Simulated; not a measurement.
# S4C4Sb2N4, a composed functional: a self-consistent calculation at fixed positions

Program: an electronic-structure code (development build), plane waves with its own PAW datasets. The cell is a known structure type with other elements put in, at an estimated volume. It was generated, and needn't be a real material.

## Input

Lengths are in Å, energies in eV and positions fractional. Keys for the starting density, mixing and convergence are left out.

```yaml
crystal:
  lattice:
    - [4.738444, 3.209645, 0.0]
    - [4.738444, -3.209645, 0.0]
    - [0.334776, 0.0, -8.088796]
  atoms:
    - { symbol: S, position: [0.23562, 0.35094, 0.8282] }
    - { symbol: S, position: [0.64906, 0.76438, 0.6718] }
    - { symbol: S, position: [0.76438, 0.64906, 0.1718] }
    - { symbol: S, position: [0.35094, 0.23562, 0.3282] }
    - { symbol: C, position: [0.51676, 0.24676, 0.89751] }
    - { symbol: C, position: [0.75324, 0.48324, 0.60249] }
    - { symbol: C, position: [0.48324, 0.75324, 0.10249] }
    - { symbol: C, position: [0.24676, 0.51676, 0.39751] }
    - { symbol: Sb, position: [0.11187, 0.88813, 0.75] }
    - { symbol: Sb, position: [0.88813, 0.11187, 0.25] }
    - { symbol: "N", position: [0.7177, 0.1675, 0.94707] }
    - { symbol: "N", position: [0.8325, 0.2823, 0.55293] }
    - { symbol: "N", position: [0.2823, 0.8325, 0.05293] }
    - { symbol: "N", position: [0.1675, 0.7177, 0.44707] }
kpoints:
  mp_grid: { grid: [4, 4, 3], shift: [0.0, 0.0, 0.0] }
magnetization:
  spin_polarized: false
scf:
  occupations: { method: tetrahedron }
  lower_state_search: "off"
hamiltonian:
  pseudopotentials: { kind: paw }
  xc: { exchange: slater, correlation: pbe }
basis:
  ecutwfc: 420
```

## Result

- Free energy: -18379.5403 eV per cell, -1312.8243 eV per atom (its zero depends on the PAW datasets)
- Valence electrons: 90
- k-points at the start of the run: 17
- Spin: not polarised

Electrons near each atom are the smooth valence density's integral over a sphere (radii in Å: S 1.32, C 1.06, Sb 1.40, N 1.02). The spheres may overlap, only waves up to 11 Å⁻¹ are summed, and the values aren't ionic charges.

| Atom | Electrons |
|---|---|
| S 1 | 5.60 |
| S 2 | 5.60 |
| S 3 | 5.60 |
| S 4 | 5.60 |
| C 5 | 4.96 |
| C 6 | 4.96 |
| C 7 | 4.96 |
| C 8 | 4.96 |
| Sb 9 | 12.71 |
| Sb 10 | 12.71 |
| N 11 | 5.29 |
| N 12 | 5.29 |
| N 13 | 5.29 |
| N 14 | 5.29 |

Long-wave Fourier components of the smooth valence density, as its integral over the cell times exp(-iG·r), in electrons:

| h k l | d, Å | Re | Im |
|---|---|---|---|
| 0 1 0 | 5.313 | 10.3 | 0.00 |
| 1 0 0 | 5.313 | 10.3 | 0.00 |
| 1 1 0 | 4.734 | 22.5 | 0.00 |
| 0 1 1 | 4.489 | 0.65 | 0.00 |
| 1 0 1 | 4.489 | -0.65 | 0.00 |
| 0 1 -1 | 4.394 | 14.5 | 0.00 |
| 1 0 -1 | 4.394 | -14.5 | 0.00 |
| 0 0 2 | 4.044 | -13.8 | 0.00 |
| 0 1 2 | 3.255 | -0.07 | 0.00 |
| 1 0 2 | 3.255 | -0.07 | 0.00 |
| 1 -1 0 | 3.210 | -2.81 | 0.00 |
| 0 1 -2 | 3.183 | -23.8 | 0.00 |
| 1 0 -2 | 3.183 | -23.8 | 0.00 |
| 1 1 2 | 3.140 | -23.9 | 0.00 |

This state isn't known to be the ground state.
